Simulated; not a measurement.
# Na4O4Hg2, PBE: a self-consistent calculation at fixed positions

Program: an electronic-structure code (development build), plane waves with its own PAW datasets. The cell is strained, with displaced atoms. It was generated, and needn't be a real material.

## Input

Lengths are in Å, energies in eV and positions fractional. Keys for the starting density, mixing and convergence are left out.

```yaml
crystal:
  lattice:
    - [-0.159458, 6.837058, -0.081464]
    - [3.299963, -0.079729, 0.022266]
    - [1.646485, -1.669809, -6.733922]
  atoms:
    - { symbol: Na, position: [0.867075, 0.31844, 0.343243] }
    - { symbol: Na, position: [0.313857, 0.317616, 0.33417] }
    - { symbol: Na, position: [0.651473, 0.734972, 0.624976] }
    - { symbol: Na, position: [0.142333, 0.700937, 0.650081] }
    - { symbol: O, position: [0.926753, 0.162313, 0.69288] }
    - { symbol: O, position: [0.435594, 0.141863, 0.695079] }
    - { symbol: O, position: [0.568295, 0.840266, 0.297127] }
    - { symbol: O, position: [0.063856, 0.864141, 0.286133] }
    - { symbol: Hg, position: [0.013414, 0.026203, 0.988815] }
    - { symbol: Hg, position: [0.511492, 0.023299, 0.991683] }
kpoints:
  mp_grid: { grid: [3, 6, 3], shift: [0.0, 0.5, 0.0] }
magnetization:
  spin_polarized: false
scf:
  occupations: { method: cold, width: 0.0334 }
  lower_state_search: "off"
hamiltonian:
  pseudopotentials: { kind: paw }
  xc: pbe
basis:
  ecutwfc: 420
```

## Result

- Free energy: -35842.6743 eV per cell, -3584.2674 eV per atom (its zero depends on the PAW datasets)
- Energy extrapolated to zero smearing: -35842.6743 eV per cell
- Valence electrons: 100
- k-points at the start of the run: 27
- Spin: not polarised

Electrons near each atom are the smooth valence density's integral over a sphere (radii in Å: Na 1.40, O 0.95, Hg 1.40). The spheres may overlap, only waves up to 11 Å⁻¹ are summed, and the values aren't ionic charges.

| Atom | Electrons |
|---|---|
| Na 1 | 8.50 |
| Na 2 | 8.44 |
| Na 3 | 8.50 |
| Na 4 | 8.46 |
| O 5 | 5.62 |
| O 6 | 5.59 |
| O 7 | 5.56 |
| O 8 | 5.63 |
| Hg 9 | 18.80 |
| Hg 10 | 18.74 |

Long-wave Fourier components of the smooth valence density, as the integral over the cell of the density times exp(-iG·r), in electrons:

| h k l | d, Å | Re | Im |
|---|---|---|---|
| 0 0 1 | 6.764 | 9.25 | 0.38 |
| 1 0 0 | 6.659 | 2.53 | -0.95 |
| 1 0 -1 | 5.385 | 0.31 | -0.05 |
| 1 0 1 | 4.290 | -1.75 | -1.93 |
| 0 0 2 | 3.382 | 2.57 | 0.74 |
| 1 0 -2 | 3.331 | -3.43 | 0.75 |
| 2 0 0 | 3.329 | 30.1 | -5.45 |
| 2 0 -1 | 3.293 | 21.1 | -5.68 |
| 0 1 0 | 3.212 | 28.6 | -3.33 |
| 0 1 1 | 3.194 | 21.2 | -1.51 |
| 1 -1 -1 | 3.000 | -1.47 | 0.20 |
| 1 1 0 | 2.899 | -3.15 | -1.15 |
| 1 -1 0 | 2.887 | -0.16 | 3.44 |
| 1 0 2 | 2.775 | -0.75 | 4.04 |

This state isn't known to be the ground state.
